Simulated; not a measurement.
# Ba2BiYO6, r2SCAN with spin-orbit coupling: a self-consistent calculation at fixed positions

Program: an electronic-structure code (development build), plane waves with its own PAW datasets. The cell matches entry 2002487 of the Crystallography Open Database, at 1.012 times its volume per atom.

## Input

Lengths are in Å, energies in eV and positions fractional. Keys for the starting density, mixing and convergence are left out.

```yaml
crystal:
  lattice:
    - [0.0, 4.301422, 4.301422]
    - [4.301422, 0.0, 4.301422]
    - [4.301422, 4.301422, 0.0]
  atoms:
    - { symbol: Ba, position: [0.25, 0.25, 0.25] }
    - { symbol: Ba, position: [0.75, 0.75, 0.75] }
    - { symbol: Bi, position: [0.0, 0.0, 0.0] }
    - { symbol: "Y", position: [0.5, 0.5, 0.5] }
    - { symbol: O, position: [0.754, 0.246, 0.246] }
    - { symbol: O, position: [0.246, 0.754, 0.246] }
    - { symbol: O, position: [0.246, 0.754, 0.754] }
    - { symbol: O, position: [0.754, 0.246, 0.754] }
    - { symbol: O, position: [0.246, 0.246, 0.754] }
    - { symbol: O, position: [0.754, 0.754, 0.246] }
kpoints:
  mp_grid: { grid: [4, 4, 4], shift: [0.0, 0.0, 0.0] }
magnetization:
  noncollinear: true
  spin_orbit: true
scf:
  occupations: { method: methfessel_paxton, width: 0.0208 }
hamiltonian:
  pseudopotentials: { kind: paw_fr }
  xc: r2scan
basis:
  ecutwfc: 500
```

## Result

- Free energy: -31556.3958 eV per cell, -3155.6396 eV per atom (its zero depends on the PAW datasets)
- Energy extrapolated to zero smearing: -31556.3958 eV per cell
- Valence electrons: 82
- k-points at the start of the run: 8
- Spin: spinor wavefunctions, with every site's spin moment under 0.01 μB

Electrons near each atom are the smooth valence density's integral over a sphere (radii in Å: Ba 1.40, Bi 1.40, Y 1.40, O 0.95). The spheres may overlap, only waves up to 11 Å⁻¹ are summed, and the values aren't ionic charges.

| Atom | Electrons |
|---|---|
| Ba 1 | 7.32 |
| Ba 2 | 7.32 |
| Bi 3 | 13.11 |
| Y 4 | 9.25 |
| O 5 | 5.70 |
| O 6 | 5.70 |
| O 7 | 5.70 |
| O 8 | 5.70 |
| O 9 | 5.70 |
| O 10 | 5.70 |

Long-wave Fourier components of the smooth valence density, as its integral over the cell times exp(-iG·r), in electrons:

| h k l | d, Å | Re | Im |
|---|---|---|---|
| 0 0 1 | 4.967 | 4.14 | 0.00 |
| 0 1 0 | 4.967 | 4.14 | 0.00 |
| 1 0 0 | 4.967 | 4.14 | 0.00 |
| 1 1 1 | 4.967 | 4.14 | 0.00 |
| 0 1 1 | 4.301 | 17.2 | 0.00 |
| 1 0 1 | 4.301 | 17.2 | 0.00 |
| 1 1 0 | 4.301 | 17.2 | 0.00 |
| 1 2 1 | 3.042 | 11.0 | 0.00 |
| 2 1 1 | 3.042 | 11.0 | 0.00 |
| 0 1 -1 | 3.042 | 11.0 | 0.00 |
| 1 0 -1 | 3.042 | 11.0 | 0.00 |
| 1 1 2 | 3.042 | 11.0 | 0.00 |
| 1 -1 0 | 3.042 | 11.0 | 0.00 |
| 0 1 2 | 2.594 | 2.00 | 0.00 |

This state isn't known to be the ground state.
